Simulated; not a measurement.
# Ag2Ga2Y, PBE: a self-consistent calculation at fixed positions

Program: an electronic-structure code (development build), plane waves with its own PAW datasets. The cell is a known structure type with other elements put in, then strained and with its atoms displaced. It was generated, and needn't be a real material.

## Input

Lengths are in Å, energies in eV and positions fractional. Keys for the starting density, mixing and convergence are left out.

```yaml
crystal:
  lattice:
    - [-0.032584, 4.35269, -0.007408]
    - [4.337653, -0.032584, -0.019817]
    - [2.177081, 2.169229, -5.351471]
  atoms:
    - { symbol: Ag, position: [0.722515, 0.274778, 0.461891] }
    - { symbol: Ag, position: [0.225135, 0.693897, 0.585711] }
    - { symbol: Ga, position: [0.412313, 0.405178, 0.271116] }
    - { symbol: Ga, position: [0.654098, 0.673814, 0.720659] }
    - { symbol: "Y", position: [0.076807, 0.025488, 0.982] }
kpoints:
  mp_grid: { grid: [5, 5, 4], shift: [0.5, 0.0, 0.0] }
magnetization:
  spin_polarized: false
scf:
  occupations: { method: fermi_dirac, width: 0.0481 }
  lower_state_search: "off"
hamiltonian:
  pseudopotentials: { kind: paw }
  xc: pbe
basis:
  ecutwfc: 420
```

## Result

- Free energy: -26595.0381 eV per cell, -5319.0076 eV per atom (its zero depends on the PAW datasets)
- Energy extrapolated to zero smearing: -26595.0265 eV per cell
- Valence electrons: 75
- k-points at the start of the run: 51
- Spin: not polarised

Electrons near each atom are the smooth valence density's integral over a sphere (radii in Å: Ag 1.40, Ga 1.40, Y 1.40). The spheres may overlap, only waves up to 11 Å⁻¹ are summed, and the values aren't ionic charges.

| Atom | Electrons |
|---|---|
| Ag 1 | 18.52 |
| Ag 2 | 18.43 |
| Ga 3 | 12.57 |
| Ga 4 | 12.45 |
| Y 5 | 8.71 |

Long-wave Fourier components of the smooth valence density, as its integral over the cell times exp(-iG·r), in electrons:

| h k l | d, Å | Re | Im |
|---|---|---|---|
| 0 0 1 | 5.338 | -25.5 | 5.42 |
| 1 0 1 | 4.035 | 6.45 | -0.19 |
| 0 1 1 | 4.031 | -10.1 | 2.80 |
| 1 0 0 | 4.025 | -8.94 | -0.13 |
| 0 1 0 | 4.005 | -14.2 | 1.57 |
| 1 -1 0 | 3.095 | -1.42 | -2.63 |
| 1 1 1 | 3.049 | -4.07 | -13.2 |
| 0 1 2 | 2.764 | 30.9 | -4.96 |
| 1 0 2 | 2.760 | 3.39 | -1.42 |
| 1 0 -1 | 2.750 | 8.86 | -8.55 |
| 0 1 -1 | 2.739 | 32.0 | -1.72 |
| 1 -1 -1 | 2.683 | 25.1 | 2.99 |
| 1 -1 1 | 2.673 | 18.5 | -2.67 |
| 0 0 2 | 2.669 | 3.76 | -4.61 |

This state isn't known to be the ground state.
